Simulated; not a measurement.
# Au4C6, a composed functional: a self-consistent calculation at fixed positions

Program: an electronic-structure code (development build), plane waves with its own PAW datasets. The cell is a crystal's, with a point defect. It was generated, and needn't be a real material.

## Input

Lengths are in Å, energies in eV and positions fractional. Keys for the starting density, mixing and convergence are left out.

```yaml
crystal:
  lattice:
    - [5.10708, 0.011893, -0.016068]
    - [2.538896, -6.311539, 0.00392]
    - [1.296608, 0.010335, -3.847209]
  atoms:
    - { symbol: Au, position: [0.127864, 0.781506, 0.004661] }
    - { symbol: C, position: [0.888439, 0.217107, 0.00082] }
    - { symbol: Au, position: [0.489158, 0.512822, 0.49004] }
    - { symbol: Au, position: [0.981421, 0.5021, 0.497444] }
    - { symbol: C, position: [0.665524, 0.009117, 0.522809] }
    - { symbol: C, position: [0.312703, 0.991901, 0.48693] }
    - { symbol: C, position: [0.527566, 0.257375, 0.811135] }
    - { symbol: Au, position: [0.207353, 0.248643, 0.156465] }
    - { symbol: C, position: [0.450865, 0.761984, 0.177625] }
    - { symbol: C, position: [0.797861, 0.758065, 0.796517] }
kpoints:
  mp_grid: { grid: [4, 3, 5], shift: [0.0, 0.5, 0.5] }
magnetization:
  spin_polarized: false
scf:
  occupations: { method: gaussian, width: 0.0212 }
  lower_state_search: "off"
hamiltonian:
  pseudopotentials: { kind: paw }
  xc: { exchange: r2scan, correlation: pbe }
basis:
  ecutwfc: 500
```

## Result

- Free energy: -54130.6428 eV per cell, -5413.0643 eV per atom (its zero depends on the PAW datasets)
- Energy extrapolated to zero smearing: -54130.6423 eV per cell
- Valence electrons: 100
- k-points at the start of the run: 31
- Spin: not polarised

Electrons near each atom are the smooth valence density's integral over a sphere (radii in Å: Au 1.40, C 1.06). The spheres may overlap, only waves up to 11 Å⁻¹ are summed, and the values aren't ionic charges.

| Atom | Electrons |
|---|---|
| Au 1 | 18.12 |
| C 2 | 3.30 |
| Au 3 | 18.37 |
| Au 4 | 18.88 |
| C 5 | 3.30 |
| C 6 | 3.46 |
| C 7 | 3.93 |
| Au 8 | 19.11 |
| C 9 | 3.83 |
| C 10 | 3.64 |

Long-wave Fourier components of the smooth valence density, as its integral over the cell times exp(-iG·r), in electrons:

| h k l | d, Å | Re | Im |
|---|---|---|---|
| 0 1 0 | 6.317 | -22.1 | 1.42 |
| 1 0 0 | 4.520 | 8.90 | -20.2 |
| 1 1 0 | 4.510 | -3.14 | 1.36 |
| 0 0 1 | 3.843 | -5.88 | -10.1 |
| 1 0 1 | 3.496 | -1.38 | -16.7 |
| 1 1 1 | 3.485 | -0.97 | 12.4 |
| 0 1 -1 | 3.289 | 31.1 | 1.94 |
| 0 1 1 | 3.278 | 15.4 | 3.60 |
| 1 -1 0 | 3.181 | 2.48 | -5.56 |
| 1 2 0 | 3.171 | -6.66 | 20.6 |
| 0 2 0 | 3.159 | -3.70 | 2.03 |
| 1 -1 1 | 2.759 | 6.63 | -12.3 |
| 1 2 1 | 2.743 | 7.32 | 13.7 |
| 1 1 -1 | 2.570 | 12.1 | -1.38 |

This state isn't known to be the ground state.
